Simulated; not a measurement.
# Cs2PrCl6Li, PBE +U: a self-consistent calculation at fixed positions

Program: an electronic-structure code (development build), plane waves with its own PAW datasets. The cell is a known structure type with other elements put in, at an estimated volume. It was generated, and needn't be a real material.

## Input

Lengths are in Å, energies in eV and positions fractional. Keys for the starting density, mixing and convergence are left out.

```yaml
crystal:
  lattice:
    - [0.0, 5.3020782, 5.3020782]
    - [5.3020782, 0.0, 5.3020782]
    - [5.3020782, 5.3020782, 0.0]
  atoms:
    - { symbol: Cs, position: [0.75, 0.75, 0.75] }
    - { symbol: Cs, position: [0.25, 0.25, 0.25] }
    - { symbol: Pr, position: [0.0, 0.0, 0.0] }
    - { symbol: Cl, position: [0.7696, 0.7696, 0.2304] }
    - { symbol: Cl, position: [0.2304, 0.2304, 0.7696] }
    - { symbol: Cl, position: [0.2304, 0.7696, 0.7696] }
    - { symbol: Cl, position: [0.7696, 0.2304, 0.2304] }
    - { symbol: Cl, position: [0.7696, 0.2304, 0.7696] }
    - { symbol: Cl, position: [0.2304, 0.7696, 0.2304] }
    - { symbol: Li, position: [0.5, 0.5, 0.5] }
kpoints:
  mp_grid: { grid: [3, 3, 3], shift: [0.0, 0.0, 0.0] }
magnetization:
  spin_polarized: true
scf:
  occupations: { method: fermi_dirac }
hamiltonian:
  pseudopotentials: { kind: paw }
  xc: pbe
  hubbard:
    projectors: all-electron-ortho-atomic
    sites: [{ species: Pr, l: f, u_eff: 3.48 }]
basis:
  ecutwfc: 420
```

## Result

- Free energy: -24975.5550 eV per cell, -2497.5555 eV per atom (its zero depends on the PAW datasets)
- Energy extrapolated to zero smearing: -24975.5550 eV per cell
- Valence electrons: 76
- k-points at the start of the run: 14 (the crystal's symmetry wasn't imposed)
- Spin: collinear
- Total spin moment of the cell: about 2.0 μB

Electrons near each atom are the smooth valence density's integral over a sphere (radii in Å: Cs 1.40, Pr 1.40, Cl 1.28, Li 1.40). The spheres may overlap, only waves up to 11 Å⁻¹ are summed, and the values aren't ionic charges. The spin moments are the program's own, from other spheres that don't overlap.

| Atom | Electrons | Spin moment, μB |
|---|---|---|
| Cs 1 | 6.68 | 0.00 |
| Cs 2 | 6.68 | 0.00 |
| Pr 3 | 10.95 | 1.89 |
| Cl 4 | 6.33 | -0.01 |
| Cl 5 | 6.33 | -0.01 |
| Cl 6 | 6.33 | 0.00 |
| Cl 7 | 6.33 | 0.00 |
| Cl 8 | 6.33 | -0.01 |
| Cl 9 | 6.33 | -0.01 |
| Li 10 | 2.27 | 0.00 |

Eigenvalues of the Hubbard occupation matrices (spin up; spin down):

- Pr 3 4f: 0.00 0.01 0.04 0.04 0.04 0.99 0.99; 0.00 0.01 0.01 0.01 0.03 0.03 0.04

Long-wave Fourier components of the smooth valence density, as its integral over the cell times exp(-iG·r), in electrons:

| h k l | d, Å | Re | Im |
|---|---|---|---|
| 0 0 1 | 6.122 | 12.3 | 0.00 |
| 0 1 0 | 6.122 | 12.3 | 0.00 |
| 1 0 0 | 6.122 | 12.3 | 0.00 |
| 1 1 1 | 6.122 | 12.3 | 0.00 |
| 0 1 1 | 5.302 | 11.5 | 0.00 |
| 1 0 1 | 5.302 | 11.5 | 0.00 |
| 1 1 0 | 5.302 | 11.5 | 0.00 |
| 0 1 -1 | 3.749 | 9.30 | 0.00 |
| 1 0 -1 | 3.749 | 9.28 | 0.00 |
| 1 1 2 | 3.749 | 9.28 | 0.00 |
| 1 2 1 | 3.749 | 9.28 | 0.00 |
| 1 -1 0 | 3.749 | 9.28 | 0.00 |
| 2 1 1 | 3.749 | 9.30 | 0.00 |
| 0 1 2 | 3.197 | 3.45 | 0.00 |

This state isn't known to be the ground state. An open f shell has many self-consistent states, and a run often ends in a higher one.
